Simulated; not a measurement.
# GeSiNi2Yb, PBE: a self-consistent calculation at fixed positions

Program: an electronic-structure code (development build), plane waves with its own PAW datasets. The cell is a crystal's, with a point defect. It was generated, and needn't be a real material.

## Input

Lengths are in Å, energies in eV and positions fractional. Keys for the starting density, mixing and convergence are left out.

```yaml
crystal:
  lattice:
    - [-0.011828, 4.006128, -0.013208]
    - [3.992158, -0.011828, -0.007932]
    - [1.999377, 2.012491, -4.635576]
  atoms:
    - { symbol: Ge, position: [0.386257, 0.387376, 0.23397] }
    - { symbol: Si, position: [0.623986, 0.616305, 0.774379] }
    - { symbol: Ni, position: [0.749963, 0.280368, 0.498131] }
    - { symbol: Ni, position: [0.271896, 0.778174, 0.485036] }
    - { symbol: Yb, position: [0.987872, 0.003975, 0.003215] }
kpoints:
  mp_grid: { grid: [5, 5, 4], shift: [0.5, 0.5, 0.5] }
magnetization:
  spin_polarized: false
scf:
  occupations: { method: fermi_dirac }
  lower_state_search: "off"
hamiltonian:
  pseudopotentials: { kind: paw }
  xc: pbe
basis:
  ecutwfc: 420
```

## Result

- Free energy: -30407.8604 eV per cell, -6081.5721 eV per atom (its zero depends on the PAW datasets)
- Energy extrapolated to zero smearing: -30407.7662 eV per cell
- Valence electrons: 78
- k-points at the start of the run: 50
- Spin: not polarised

Electrons near each atom are the smooth valence density's integral over a sphere (radii in Å: Ge 1.40, Si 1.40, Ni 1.38, Yb 1.40). The spheres may overlap, only waves up to 11 Å⁻¹ are summed, and the values aren't ionic charges.

| Atom | Electrons |
|---|---|
| Ge 1 | 13.65 |
| Si 2 | 3.88 |
| Ni 3 | 17.88 |
| Ni 4 | 17.90 |
| Yb 5 | 22.14 |

Long-wave Fourier components of the smooth valence density, as its integral over the cell times exp(-iG·r), in electrons:

| h k l | d, Å | Re | Im |
|---|---|---|---|
| 0 0 1 | 4.625 | -10.1 | -11.4 |
| 1 0 1 | 3.685 | 9.84 | 7.36 |
| 0 1 1 | 3.671 | 10.5 | 5.31 |
| 1 0 0 | 3.667 | 6.79 | -4.28 |
| 0 1 0 | 3.660 | 8.58 | -6.24 |
| 1 -1 0 | 2.836 | -0.20 | -1.44 |
| 1 1 1 | 2.819 | 0.10 | 5.23 |
| 1 0 2 | 2.451 | 20.0 | 6.85 |
| 0 1 2 | 2.445 | 17.5 | 5.55 |
| 1 0 -1 | 2.436 | 21.9 | -5.50 |
| 0 1 -1 | 2.436 | 18.4 | -6.43 |
| 1 -1 1 | 2.420 | 38.9 | -2.77 |
| 1 -1 -1 | 2.416 | 38.7 | 11.2 |
| 1 1 2 | 2.415 | 38.5 | -11.4 |

This state isn't known to be the ground state.
